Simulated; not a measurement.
# La6I6Ru2, a composed functional: a self-consistent calculation at fixed positions

Program: an electronic-structure code (development build), plane waves with its own PAW datasets. The cell is strained, with displaced atoms. It was generated, and needn't be a real material.

## Input

Lengths are in Å, energies in eV and positions fractional. Keys for the starting density, mixing and convergence are left out.

```yaml
crystal:
  lattice:
    - [9.20050615, 0.00960663, -0.02573932]
    - [0.00446956, 4.32316491, 0.00723355]
    - [-0.76844516, 0.01999071, 12.41359655]
  atoms:
    - { symbol: La, position: [0.09256963, 0.25061165, 0.89768569], spin: 0.0 }
    - { symbol: La, position: [0.89927304, 0.73368403, 0.10556194], spin: 0.0 }
    - { symbol: La, position: [0.11733311, 0.26985197, 0.33860761], spin: 0.0 }
    - { symbol: La, position: [0.88707294, 0.76188854, 0.66102796], spin: 0.0 }
    - { symbol: La, position: [0.33157763, 0.74158041, 0.1183068], spin: 0.0 }
    - { symbol: La, position: [0.67789006, 0.24109813, 0.87749633], spin: 0.0 }
    - { symbol: I, position: [0.38530255, 0.74156117, 0.86326962], spin: 0.0 }
    - { symbol: I, position: [0.6093256, 0.26943759, 0.13726615], spin: 0.0 }
    - { symbol: I, position: [0.36484539, 0.74607495, 0.3893956], spin: 0.0 }
    - { symbol: I, position: [0.62455998, 0.24953476, 0.61816262], spin: 0.0 }
    - { symbol: I, position: [0.13246333, 0.25105752, 0.6233505], spin: 0.0 }
    - { symbol: I, position: [0.85221396, 0.72489077, 0.37956554], spin: 0.0 }
    - { symbol: Ru, position: [0.10569657, 0.24598337, 0.12465047], spin: 2.0 }
    - { symbol: Ru, position: [0.88563702, 0.77009594, 0.87725825], spin: 2.0 }
kpoints:
  mp_grid: { grid: [2, 4, 2], shift: [0.5, 0.0, 0.5] }
magnetization:
  spin_polarized: true
scf:
  occupations: { method: methfessel_paxton, width: 0.239 }
hamiltonian:
  pseudopotentials: { kind: paw }
  xc: { exchange: { b88: 0.69, pbe: 0.31 }, correlation: lda }
total_charge: -1
basis:
  ecutwfc: 420
```

## Result

- Free energy: -95408.0290 eV per cell, -6814.8592 eV per atom (its zero depends on the PAW datasets)
- Energy extrapolated to zero smearing: -95408.0307 eV per cell
- Valence electrons: 201
- k-points at the start of the run: 8
- Spin: collinear, with every site's spin moment under 0.01 μB

Electrons near each atom are the smooth valence density's integral over a sphere (radii in Å: La 1.40, I 1.40, Ru 1.40). The spheres may overlap, only waves up to 11 Å⁻¹ are summed, and the values aren't ionic charges.

| Atom | Electrons |
|---|---|
| La 1 | 8.41 |
| La 2 | 8.40 |
| La 3 | 8.38 |
| La 4 | 8.38 |
| La 5 | 8.30 |
| La 6 | 8.35 |
| I 7 | 15.24 |
| I 8 | 15.25 |
| I 9 | 15.23 |
| I 10 | 15.23 |
| I 11 | 15.24 |
| I 12 | 15.22 |
| Ru 13 | 15.40 |
| Ru 14 | 15.44 |

Long-wave Fourier components of the smooth valence density, as its integral over the cell times exp(-iG·r), in electrons:

| h k l | d, Å | Re | Im |
|---|---|---|---|
| 0 0 1 | 12.411 | 15.6 | 0.66 |
| 1 0 0 | 9.181 | 19.1 | 0.96 |
| 1 0 -1 | 7.620 | 12.9 | 0.36 |
| 1 0 1 | 7.163 | -9.75 | 0.91 |
| 0 0 2 | 6.206 | -0.91 | -0.28 |
| 1 0 -2 | 5.303 | -3.52 | -0.71 |
| 1 0 2 | 4.994 | 2.39 | -0.79 |
| 2 0 0 | 4.591 | 1.17 | 0.50 |
| 2 0 -1 | 4.399 | 6.67 | -0.49 |
| 0 1 0 | 4.323 | -3.80 | -0.22 |
| 2 0 1 | 4.218 | 9.59 | 2.09 |
| 0 0 3 | 4.137 | -8.03 | -1.18 |
| 0 1 1 | 4.087 | 4.39 | 4.58 |
| 0 1 -1 | 4.078 | -1.90 | -5.28 |

This state isn't known to be the ground state.
